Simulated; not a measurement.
# SrS, a composed functional: a self-consistent calculation at fixed positions

Program: an electronic-structure code (development build), plane waves with its own PAW datasets. The cell matches entry 7101265 of the Crystallography Open Database, at 1.038 times its volume per atom.

## Input

Lengths are in Å, energies in eV and positions fractional. Keys for the starting density, mixing and convergence are left out.

```yaml
crystal:
  lattice:
    - [0.0, 3.046975, 3.046975]
    - [3.046975, 0.0, 3.046975]
    - [3.046975, 3.046975, 0.0]
  atoms:
    - { symbol: Sr, position: [0.0, 0.0, 0.0] }
    - { symbol: S, position: [0.5, 0.5, 0.5] }
kpoints:
  mp_grid: { grid: [3, 3, 3], shift: [0, 0, 0] }
magnetization:
  spin_polarized: false
scf:
  occupations: { method: methfessel_paxton, width: 0.1472 }
hamiltonian:
  pseudopotentials: { kind: paw }
  xc:
    exchange: pbe
    correlation: pbe
    exx: { coeff: 0.222, omega: 0.331 }
basis:
  ecutwfc: 420
```

## Result

The hybrid ran on the mesh above. Its free energy and density were then corrected to a 5×5×5 mesh, by adding the change that a PBE run showed between the two meshes.

- Free energy: -4453.4950 eV per cell, -2226.7475 eV per atom (its zero depends on the PAW datasets)
- Valence electrons: 16
- k-points at the start of the run: 4
- Spin: not polarised

Electrons near each atom are the smooth valence density's integral over a sphere (radii in Å: Sr 1.40, S 1.32). The spheres may overlap, only waves up to 11 Å⁻¹ are summed, and the values aren't ionic charges.

| Atom | Electrons |
|---|---|
| Sr 1 | 8.00 |
| S 2 | 5.36 |

Long-wave Fourier components of the smooth valence density, as its integral over the cell times exp(-iG·r), in electrons:

| h k l | d, Å | Re | Im |
|---|---|---|---|
| 0 0 1 | 3.518 | 2.02 | 0.00 |
| 0 1 0 | 3.518 | 2.02 | 0.00 |
| 1 0 0 | 3.518 | 2.02 | 0.00 |
| 1 1 1 | 3.518 | 2.02 | 0.00 |
| 0 1 1 | 3.047 | 7.52 | 0.00 |
| 1 0 1 | 3.047 | 7.52 | 0.00 |
| 1 1 0 | 3.047 | 7.52 | 0.00 |
| 0 1 -1 | 2.155 | 3.80 | 0.00 |
| 1 0 -1 | 2.155 | 3.80 | 0.00 |
| 1 1 2 | 2.155 | 3.80 | 0.00 |
| 1 2 1 | 2.155 | 3.80 | 0.00 |
| 1 -1 0 | 2.155 | 3.80 | 0.00 |
| 2 1 1 | 2.155 | 3.80 | 0.00 |
| 0 1 2 | 1.837 | 1.43 | 0.00 |

This state isn't known to be the ground state.
